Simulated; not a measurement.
# Cu2P4, a composed functional: a self-consistent calculation at fixed positions

Program: an electronic-structure code (development build), plane waves with its own PAW datasets. The cell is a known structure type with other elements put in, at an estimated volume. It was generated, and needn't be a real material.

## Input

Lengths are in Å, energies in eV and positions fractional. Keys for the starting density, mixing and convergence are left out.

```yaml
crystal:
  lattice:
    - [3.250193, 2.863384, 0.0]
    - [3.250193, -2.863384, 0.0]
    - [2.837777, 0.0, -4.98971]
  atoms:
    - { symbol: Cu, position: [0.5, 0.0, 0.0], spin: 1.0 }
    - { symbol: Cu, position: [0.0, 0.5, 0.5], spin: 1.0 }
    - { symbol: P, position: [0.31402, 0.0838, 0.66391] }
    - { symbol: P, position: [0.9162, 0.68598, 0.83609] }
    - { symbol: P, position: [0.68598, 0.9162, 0.33609] }
    - { symbol: P, position: [0.0838, 0.31402, 0.16391] }
kpoints:
  mp_grid: { grid: [3, 3, 2], shift: [0, 0, 0] }
magnetization:
  spin_polarized: true
scf:
  occupations: { method: fermi_dirac }
hamiltonian:
  pseudopotentials: { kind: paw }
  xc: { exchange: pbe, correlation: pbe, exx: { coeff: 0.245 } }
basis:
  ecutwfc: 420
```

## Result

The hybrid ran on the mesh above. Its free energy and density were then corrected to a 5×5×4 mesh, by adding the change that a PBE run showed between the two meshes.

- Free energy: -16273.6090 eV per cell, -2712.2682 eV per atom (its zero depends on the PAW datasets)
- Valence electrons: 58
- k-points at the start of the run: 8
- Spin: collinear
- Total spin moment of the cell: about 0.3 μB

Electrons near each atom are the smooth valence density's integral over a sphere (radii in Å: Cu 1.40, P 1.39). The spheres may overlap, only waves up to 11 Å⁻¹ are summed, and the values aren't ionic charges. The spin moments are the program's own, from other spheres that don't overlap.

| Atom | Electrons | Spin moment, μB |
|---|---|---|
| Cu 1 | 19.08 | 0.06 |
| Cu 2 | 19.08 | 0.06 |
| P 3 | 4.81 | 0.03 |
| P 4 | 4.81 | 0.03 |
| P 5 | 4.81 | 0.03 |
| P 6 | 4.81 | 0.03 |

Long-wave Fourier components of the smooth valence density, as the integral over the cell of the density times exp(-iG·r), in electrons:

| h k l | d, Å | Re | Im |
|---|---|---|---|
| 0 1 0 | 4.022 | 2.62 | 0.00 |
| 1 0 0 | 4.022 | 2.62 | 0.00 |
| 0 1 1 | 3.866 | 26.7 | 0.00 |
| 1 0 1 | 3.866 | -26.7 | 0.00 |
| 1 -1 0 | 2.863 | -27.7 | 0.00 |
| 1 1 0 | 2.825 | -33.4 | 0.00 |
| 0 1 -1 | 2.701 | 27.1 | 0.00 |
| 1 0 -1 | 2.701 | -27.1 | 0.00 |
| 1 1 2 | 2.620 | -28.0 | 0.00 |
| 0 1 2 | 2.562 | -3.38 | 0.00 |
| 1 0 2 | 2.562 | -3.38 | 0.00 |
| 0 0 2 | 2.495 | 24.5 | 0.00 |
| 1 -1 1 | 2.483 | 3.48 | 0.00 |
| 1 -1 -1 | 2.483 | -3.48 | 0.00 |

This state isn't known to be the ground state. The atoms' spin moments are those before the correction to the finer mesh.
